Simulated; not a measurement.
# Pd4F8, PBE: a self-consistent calculation at fixed positions

Program: an electronic-structure code (development build), plane waves with its own PAW datasets. The cell is a slab in vacuum. It was generated, and needn't be a real material.

## Input

Lengths are in Å, energies in eV and positions fractional. Keys for the starting density, mixing and convergence are left out.

```yaml
crystal:
  lattice:
    - [5.578775, 0.0, 0.0]
    - [0.132986, 5.326216, 0.0]
    - [0.0, 0.0, 21.66024342]
  atoms:
    - { symbol: Pd, position: [0.034183, 0.990864, 0.55838146], spin: 1.0 }
    - { symbol: Pd, position: [0.511637, 0.494692, 0.56545144], spin: 1.0 }
    - { symbol: Pd, position: [0.989876, 0.488176, 0.43590976], spin: 1.0 }
    - { symbol: Pd, position: [0.508346, 0.988262, 0.43223964], spin: 1.0 }
    - { symbol: F, position: [0.336298, 0.363968, 0.39242403] }
    - { symbol: F, position: [0.855421, 0.154707, 0.4801535] }
    - { symbol: F, position: [0.665642, 0.796703, 0.60173026] }
    - { symbol: F, position: [0.16536, 0.63596, 0.5151481] }
    - { symbol: F, position: [0.658965, 0.659694, 0.47797971] }
    - { symbol: F, position: [0.162298, 0.846274, 0.39701504] }
    - { symbol: F, position: [0.32633, 0.137058, 0.52787585] }
    - { symbol: F, position: [0.873596, 0.316722, 0.60757597] }
kpoints:
  mp_grid: { grid: [3, 4, 1], shift: [0.5, 0.0, 0.0] }
magnetization:
  spin_polarized: true
scf:
  occupations: { method: fermi_dirac }
hamiltonian:
  pseudopotentials: { kind: paw }
  xc: pbe
efield:
  axis: 3
  dipole_correction: true
basis:
  ecutwfc: 420
```

## Result

- Free energy: -34345.8766 eV per cell, -2862.1564 eV per atom (its zero depends on the PAW datasets)
- Energy extrapolated to zero smearing: -34345.7549 eV per cell
- Valence electrons: 128
- k-points at the start of the run: 7
- Spin: collinear
- Total spin moment of the cell: about 0.0 μB

Electrons near each atom are the smooth valence density's integral over a sphere (radii in Å: Pd 1.40, F 0.96). The spheres may overlap, only waves up to 11 Å⁻¹ are summed, and the values aren't ionic charges. The spin moments are the program's own, from other spheres that don't overlap.

| Atom | Electrons | Spin moment, μB |
|---|---|---|
| Pd 1 | 16.94 | 0.69 |
| Pd 2 | 16.80 | 0.71 |
| Pd 3 | 16.77 | -0.84 |
| Pd 4 | 16.69 | -0.70 |
| F 5 | 6.56 | -0.13 |
| F 6 | 6.63 | 0.03 |
| F 7 | 6.61 | 0.11 |
| F 8 | 6.62 | -0.02 |
| F 9 | 6.62 | -0.01 |
| F 10 | 6.57 | -0.13 |
| F 11 | 6.66 | 0.03 |
| F 12 | 6.56 | 0.13 |

Long-wave Fourier components of the smooth valence density, as the integral over the cell of the density times exp(-iG·r), in electrons:

| h k l | d, Å | Re | Im |
|---|---|---|---|
| 0 0 1 | 21.660 | -115 | -0.82 |
| 0 0 2 | 10.830 | 81.1 | 1.18 |
| 0 0 3 | 7.220 | -37.3 | -0.81 |
| 1 0 0 | 5.577 | 1.77 | -2.06 |
| 0 0 4 | 5.415 | -2.71 | -0.23 |
| 1 0 1 | 5.401 | -10.9 | 2.16 |
| 1 0 -1 | 5.401 | 7.11 | 1.48 |
| 0 1 0 | 5.326 | -1.22 | 1.17 |
| 0 1 1 | 5.172 | 1.31 | -1.97 |
| 0 1 -1 | 5.172 | 0.17 | -0.55 |
| 1 0 2 | 4.958 | 14.7 | -1.46 |
| 1 0 -2 | 4.958 | -10.1 | -0.99 |
| 0 1 2 | 4.779 | -0.54 | 2.33 |
| 0 1 -2 | 4.779 | 1.39 | 0.45 |

This state isn't known to be the ground state.
